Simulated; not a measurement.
# CO2SBr4, PBE: a self-consistent calculation at fixed positions

Program: an electronic-structure code (development build), plane waves with its own PAW datasets. The system is an isolated atom, molecule or cluster in a periodic box.

## Input

Lengths are in Å, energies in eV and positions fractional. Keys for the starting density, mixing and convergence are left out.

```yaml
crystal:
  lattice:
    - [12.096755, 0.0, 0.0]
    - [0.0, 10.840122, 0.0]
    - [0.0, 0.0, 11.306645]
  atoms:
    - { symbol: C, position: [0.382912405, 0.537092252, 0.472838361] }
    - { symbol: O, position: [0.381749787, 0.410826064, 0.519292487] }
    - { symbol: S, position: [0.444421982, 0.412846408, 0.648554952] }
    - { symbol: O, position: [0.558042121, 0.332596086, 0.613032378] }
    - { symbol: Br, position: [0.298045406, 0.530069257, 0.318872871] }
    - { symbol: Br, position: [0.550949781, 0.587316486, 0.429407266] }
    - { symbol: Br, position: [0.327894119, 0.667403914, 0.576963201] }
    - { symbol: Br, position: [0.701954594, 0.396778965, 0.681127129] }
kpoints:
  mp_grid: { grid: [1, 1, 1], shift: [0.0, 0.0, 0.0] }
magnetization:
  spin_polarized: false
scf:
  occupations: { method: fermi_dirac }
  lower_state_search: "off"
hamiltonian:
  pseudopotentials: { kind: paw }
  xc: pbe
basis:
  ecutwfc: 420
```

## Result

- Free energy: -13414.9540 eV per cell, -1676.8692 eV per atom (its zero depends on the PAW datasets)
- Energy extrapolated to zero smearing: -13414.9509 eV per cell
- Valence electrons: 50
- k-points at the start of the run: 1
- Spin: not polarised

Electrons near each atom are the smooth valence density's integral over a sphere (radii in Å: C 1.06, O 0.95, S 1.32, Br 1.40). The spheres may overlap, only waves up to 11 Å⁻¹ are summed, and the values aren't ionic charges.

| Atom | Electrons |
|---|---|
| C 1 | 3.88 |
| O 2 | 5.81 |
| S 3 | 6.10 |
| O 4 | 5.58 |
| Br 5 | 6.06 |
| Br 6 | 5.98 |
| Br 7 | 6.12 |
| Br 8 | 5.94 |

Long-wave Fourier components of the smooth valence density, as its integral over the cell times exp(-iG·r), in electrons:

| h k l | d, Å | Re | Im |
|---|---|---|---|
| 1 0 0 | 12.097 | -31.3 | -9.98 |
| 0 0 1 | 11.307 | -34.6 | 8.53 |
| 0 1 0 | 10.840 | -36.6 | -3.93 |
| 1 0 1 | 8.260 | 16.0 | 2.49 |
| 1 0 -1 | 8.260 | 30.6 | 15.1 |
| 1 1 0 | 8.073 | 30.4 | 12.3 |
| 1 -1 0 | 8.073 | 15.0 | 4.21 |
| 0 1 1 | 7.825 | 34.2 | -2.39 |
| 0 1 -1 | 7.825 | 15.8 | 4.59 |
| 1 1 1 | 6.570 | -21.2 | -1.12 |
| 1 1 -1 | 6.570 | -21.0 | -16.6 |
| 1 -1 1 | 6.570 | 0.50 | -6.10 |
| 1 -1 -1 | 6.570 | -25.8 | -3.22 |
| 2 0 0 | 6.048 | 0.84 | 9.30 |

This state isn't known to be the ground state.
